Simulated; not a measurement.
# Ga4BiEr, PBE: a self-consistent calculation at fixed positions

Program: an electronic-structure code (development build), plane waves with its own PAW datasets. The cell is a crystal's, with a point defect. It was generated, and needn't be a real material.

## Input

Lengths are in Å, energies in eV and positions fractional. Keys for the starting density, mixing and convergence are left out.

```yaml
crystal:
  lattice:
    - [4.410299, -0.060456, 0.057012]
    - [-2.203595, 3.774575, 4.07074]
    - [2.311418, -3.746109, 4.101681]
  atoms:
    - { symbol: Ga, position: [0.352631, 0.070952, 0.412494] }
    - { symbol: Ga, position: [0.3219, 0.571474, 0.930471] }
    - { symbol: Ga, position: [0.694173, 0.40734, 0.133765] }
    - { symbol: Ga, position: [0.607187, 0.861843, 0.590298] }
    - { symbol: Bi, position: [0.942503, 0.973059, 0.08204] }
    - { symbol: Er, position: [0.989319, 0.467435, 0.451723] }
kpoints:
  mp_grid: { grid: [5, 3, 4], shift: [0.0, 0.0, 0.0] }
magnetization:
  spin_polarized: true
scf:
  occupations: { method: tetrahedron }
hamiltonian:
  pseudopotentials: { kind: paw }
  xc: pbe
basis:
  ecutwfc: 420
```

## Result

- Free energy: -39615.7762 eV per cell, -6602.6294 eV per atom (its zero depends on the PAW datasets)
- Valence electrons: 89
- k-points at the start of the run: 31
- Spin: collinear
- Total spin moment of the cell: about 2.6 μB

Electrons near each atom are the smooth valence density's integral over a sphere (radii in Å: Ga 1.40, Bi 1.40, Er 1.40). The spheres may overlap, only waves up to 11 Å⁻¹ are summed, and the values aren't ionic charges. The spin moments are the program's own, from other spheres that don't overlap.

| Atom | Electrons | Spin moment, μB |
|---|---|---|
| Ga 1 | 12.21 | 0.00 |
| Ga 2 | 12.13 | 0.00 |
| Ga 3 | 12.29 | 0.00 |
| Ga 4 | 12.12 | 0.00 |
| Bi 5 | 12.79 | 0.00 |
| Er 6 | 19.97 | 2.48 |

Long-wave Fourier components of the smooth valence density, as its integral over the cell times exp(-iG·r), in electrons:

| h k l | d, Å | Re | Im |
|---|---|---|---|
| 0 1 0 | 5.529 | -8.77 | 0.66 |
| 0 0 1 | 5.488 | -8.94 | -15.1 |
| 0 1 1 | 4.085 | -16.5 | 3.52 |
| 1 0 1 | 3.923 | 3.34 | -8.33 |
| 1 -1 1 | 3.842 | 3.62 | 4.87 |
| 1 -1 0 | 3.837 | -11.4 | 4.60 |
| 1 0 0 | 3.749 | 3.46 | 3.14 |
| 0 1 -1 | 3.729 | 8.96 | 0.69 |
| 1 0 2 | 2.826 | 34.6 | -1.19 |
| 1 1 1 | 2.799 | 36.1 | 11.1 |
| 1 -2 0 | 2.772 | 38.8 | -8.97 |
| 0 2 0 | 2.764 | 32.2 | 10.8 |
| 0 0 2 | 2.744 | 26.9 | -0.40 |
| 1 -1 2 | 2.732 | -7.56 | -4.48 |

This state isn't known to be the ground state. An open f shell has many self-consistent states, and a run often ends in a higher one.
